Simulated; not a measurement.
# NaReZr2F11, PBE: a self-consistent calculation at fixed positions

Program: an electronic-structure code (development build), plane waves with its own PAW datasets. The cell is a known structure type with other elements put in, then strained and with its atoms displaced. It was generated, and needn't be a real material.

## Input

Lengths are in Å, energies in eV and positions fractional. Keys for the starting density, mixing and convergence are left out.

```yaml
crystal:
  lattice:
    - [4.505084, 3.331195, -0.020042]
    - [4.542312, -3.381317, 0.003993]
    - [3.43134, 0.00589, -6.945714]
  atoms:
    - { symbol: Na, position: [0.010961, 0.999424, 0.004595] }
    - { symbol: Re, position: [0.995636, 0.999113, 0.499693] }
    - { symbol: Zr, position: [0.503022, 0.511031, 0.765538] }
    - { symbol: Zr, position: [0.500124, 0.490879, 0.234179] }
    - { symbol: F, position: [0.486554, 0.512319, 0.50346] }
    - { symbol: F, position: [0.339242, 0.668537, 0.006669] }
    - { symbol: F, position: [0.667921, 0.334875, 0.000956] }
    - { symbol: F, position: [0.24121, 0.261245, 0.35834] }
    - { symbol: F, position: [0.756793, 0.747812, 0.640678] }
    - { symbol: F, position: [0.265449, 0.264913, 0.895502] }
    - { symbol: F, position: [0.725986, 0.743085, 0.109033] }
    - { symbol: F, position: [0.214817, 0.803541, 0.696518] }
    - { symbol: F, position: [0.198854, 0.777116, 0.306871] }
    - { symbol: F, position: [0.781454, 0.185699, 0.313506] }
    - { symbol: F, position: [0.807316, 0.213665, 0.695224] }
kpoints:
  mp_grid: { grid: [4, 4, 3], shift: [0.5, 0.5, 0.5] }
magnetization:
  spin_polarized: false
scf:
  occupations: { method: fermi_dirac }
  lower_state_search: "off"
hamiltonian:
  pseudopotentials: { kind: paw }
  xc: pbe
basis:
  ecutwfc: 420
```

## Result

- Free energy: -29627.2492 eV per cell, -1975.1499 eV per atom (its zero depends on the PAW datasets)
- Energy extrapolated to zero smearing: -29627.1290 eV per cell
- Valence electrons: 125
- k-points at the start of the run: 24
- Spin: not polarised

Electrons near each atom are the smooth valence density's integral over a sphere (radii in Å: Na 1.40, Re 1.40, Zr 1.40, F 0.96). The spheres may overlap, only waves up to 11 Å⁻¹ are summed, and the values aren't ionic charges.

| Atom | Electrons |
|---|---|
| Na 1 | 8.44 |
| Re 2 | 13.85 |
| Zr 3 | 10.53 |
| Zr 4 | 10.61 |
| F 5 | 6.78 |
| F 6 | 6.79 |
| F 7 | 6.79 |
| F 8 | 6.78 |
| F 9 | 6.80 |
| F 10 | 6.75 |
| F 11 | 6.75 |
| F 12 | 6.77 |
| F 13 | 6.77 |
| F 14 | 6.78 |
| F 15 | 6.76 |

Long-wave Fourier components of the smooth valence density, as its integral over the cell times exp(-iG·r), in electrons:

| h k l | d, Å | Re | Im |
|---|---|---|---|
| 0 0 1 | 6.939 | -3.49 | -0.43 |
| 0 1 0 | 5.203 | -5.05 | 1.04 |
| 1 0 0 | 5.136 | -5.03 | -0.56 |
| 0 1 1 | 4.868 | -10.5 | -0.52 |
| 1 0 1 | 4.848 | -11.7 | -0.23 |
| 1 1 1 | 4.470 | -3.15 | -1.81 |
| 1 1 0 | 4.052 | 51.3 | 0.18 |
| 0 1 -1 | 3.696 | -4.92 | -0.26 |
| 1 0 -1 | 3.657 | -6.14 | -0.85 |
| 1 1 2 | 3.519 | -1.21 | -1.23 |
| 0 0 2 | 3.470 | 3.57 | -0.64 |
| 1 0 2 | 3.357 | 33.5 | 0.00 |
| 1 -1 0 | 3.356 | 32.5 | 2.35 |
| 0 1 2 | 3.352 | 35.0 | -0.44 |

This state isn't known to be the ground state.
